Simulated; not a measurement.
# RuSe4Cu2Ge, PBE: a self-consistent calculation at fixed positions

Program: an electronic-structure code (development build), plane waves with its own PAW datasets. The cell is a known structure type with other elements put in, then strained and with its atoms displaced. It was generated, and needn't be a real material.

## Input

Lengths are in Å, energies in eV and positions fractional. Keys for the starting density, mixing and convergence are left out.

```yaml
crystal:
  lattice:
    - [0.043924, 5.691636, 0.114507]
    - [5.730379, 0.043924, -0.063758]
    - [2.950184, 2.754575, -5.611474]
  atoms:
    - { symbol: Ru, position: [0.978376, 0.007557, 0.976473] }
    - { symbol: Se, position: [0.395407, 0.331337, 0.721386] }
    - { symbol: Se, position: [0.583427, 0.081473, 0.300539] }
    - { symbol: Se, position: [0.928285, 0.920841, 0.6875] }
    - { symbol: Se, position: [0.138633, 0.528418, 0.329445] }
    - { symbol: Cu, position: [0.739676, 0.24419, 0.514783] }
    - { symbol: Cu, position: [0.308215, 0.777543, 0.480076] }
    - { symbol: Ge, position: [0.451018, 0.448699, 0.02635] }
kpoints:
  mp_grid: { grid: [4, 4, 3], shift: [0.0, 0.5, 0.5] }
magnetization:
  spin_polarized: false
scf:
  occupations: { method: fermi_dirac }
  lower_state_search: "off"
hamiltonian:
  pseudopotentials: { kind: paw }
  xc: pbe
basis:
  ecutwfc: 420
```

## Result

- Free energy: -45297.5123 eV per cell, -5662.1890 eV per atom (its zero depends on the PAW datasets)
- Energy extrapolated to zero smearing: -45297.4008 eV per cell
- Valence electrons: 132
- k-points at the start of the run: 24
- Spin: not polarised

Electrons near each atom are the smooth valence density's integral over a sphere (radii in Å: Ru 1.40, Se 1.40, Cu 1.40, Ge 1.40). The spheres may overlap, only waves up to 11 Å⁻¹ are summed, and the values aren't ionic charges.

| Atom | Electrons |
|---|---|
| Ru 1 | 14.87 |
| Se 2 | 15.23 |
| Se 3 | 15.63 |
| Se 4 | 15.14 |
| Se 5 | 15.05 |
| Cu 6 | 19.02 |
| Cu 7 | 19.19 |
| Ge 8 | 12.76 |

Long-wave Fourier components of the smooth valence density, as its integral over the cell times exp(-iG·r), in electrons:

| h k l | d, Å | Re | Im |
|---|---|---|---|
| 0 0 1 | 5.632 | -28.1 | 0.60 |
| 1 0 0 | 5.162 | -7.07 | -6.78 |
| 0 1 1 | 5.154 | 2.35 | 5.13 |
| 0 1 0 | 5.060 | 9.26 | -14.3 |
| 1 0 1 | 4.997 | 1.18 | 7.85 |
| 1 1 1 | 4.069 | -8.80 | 16.0 |
| 1 -1 0 | 4.004 | -7.59 | 7.29 |
| 1 -1 -1 | 3.334 | 40.0 | -43.6 |
| 1 1 0 | 3.318 | 40.1 | 41.2 |
| 1 1 2 | 3.279 | 49.8 | -41.7 |
| 1 -1 1 | 3.197 | 61.9 | 36.1 |
| 1 0 -1 | 3.194 | 8.07 | -8.02 |
| 0 1 2 | 3.174 | -5.24 | 2.96 |
| 0 1 -1 | 3.108 | -6.97 | -9.63 |

This state isn't known to be the ground state.
